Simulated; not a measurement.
# Ba2O6NaOs, PBE: a self-consistent calculation at fixed positions

Program: an electronic-structure code (development build), plane waves with its own PAW datasets. The cell matches entry 1535159 of the Crystallography Open Database, at 1.038 times its volume per atom.

## Input

Lengths are in Å, energies in eV and positions fractional. Keys for the starting density, mixing and convergence are left out.

```yaml
crystal:
  lattice:
    - [0.0, 4.195684, 4.195684]
    - [4.195684, 0.0, 4.195684]
    - [4.195684, 4.195684, 0.0]
  atoms:
    - { symbol: Ba, position: [0.25, 0.25, 0.25] }
    - { symbol: Ba, position: [0.75, 0.75, 0.75] }
    - { symbol: O, position: [0.7744, 0.2256, 0.2256] }
    - { symbol: O, position: [0.2256, 0.7744, 0.2256] }
    - { symbol: O, position: [0.2256, 0.7744, 0.7744] }
    - { symbol: O, position: [0.7744, 0.2256, 0.7744] }
    - { symbol: O, position: [0.2256, 0.2256, 0.7744] }
    - { symbol: O, position: [0.7744, 0.7744, 0.2256] }
    - { symbol: Na, position: [0.5, 0.5, 0.5] }
    - { symbol: Os, position: [0.0, 0.0, 0.0] }
kpoints:
  mp_grid: { grid: [4, 4, 4], shift: [0.0, 0.0, 0.0] }
magnetization:
  spin_polarized: false
scf:
  occupations: { method: fermi_dirac }
  lower_state_search: "off"
hamiltonian:
  pseudopotentials: { kind: paw }
  xc: pbe
basis:
  ecutwfc: 420
```

## Result

- Free energy: -28179.9917 eV per cell, -2817.9992 eV per atom (its zero depends on the PAW datasets)
- Energy extrapolated to zero smearing: -28179.9099 eV per cell
- Valence electrons: 81
- k-points at the start of the run: 8
- Spin: not polarised

Electrons near each atom are the smooth valence density's integral over a sphere (radii in Å: Ba 1.40, O 0.95, Na 1.40, Os 1.40). The spheres may overlap, only waves up to 11 Å⁻¹ are summed, and the values aren't ionic charges.

| Atom | Electrons |
|---|---|
| Ba 1 | 7.34 |
| Ba 2 | 7.34 |
| O 3 | 5.69 |
| O 4 | 5.69 |
| O 5 | 5.69 |
| O 6 | 5.69 |
| O 7 | 5.69 |
| O 8 | 5.69 |
| Na 9 | 8.57 |
| Os 10 | 16.07 |

Long-wave Fourier components of the smooth valence density, as its integral over the cell times exp(-iG·r), in electrons:

| h k l | d, Å | Re | Im |
|---|---|---|---|
| 0 0 1 | 4.845 | 9.45 | 0.00 |
| 0 1 0 | 4.845 | 9.45 | 0.00 |
| 1 0 0 | 4.845 | 9.45 | 0.00 |
| 1 1 1 | 4.845 | 9.45 | 0.00 |
| 0 1 1 | 4.196 | 18.9 | 0.00 |
| 1 0 1 | 4.196 | 18.9 | 0.00 |
| 1 1 0 | 4.196 | 18.9 | 0.00 |
| 0 1 -1 | 2.967 | 13.9 | 0.00 |
| 1 0 -1 | 2.967 | 13.9 | 0.00 |
| 1 1 2 | 2.967 | 13.9 | 0.00 |
| 1 2 1 | 2.967 | 13.9 | 0.00 |
| 1 -1 0 | 2.967 | 13.9 | 0.00 |
| 2 1 1 | 2.967 | 13.9 | 0.00 |
| 0 1 2 | 2.530 | -0.04 | 0.00 |

This state isn't known to be the ground state.
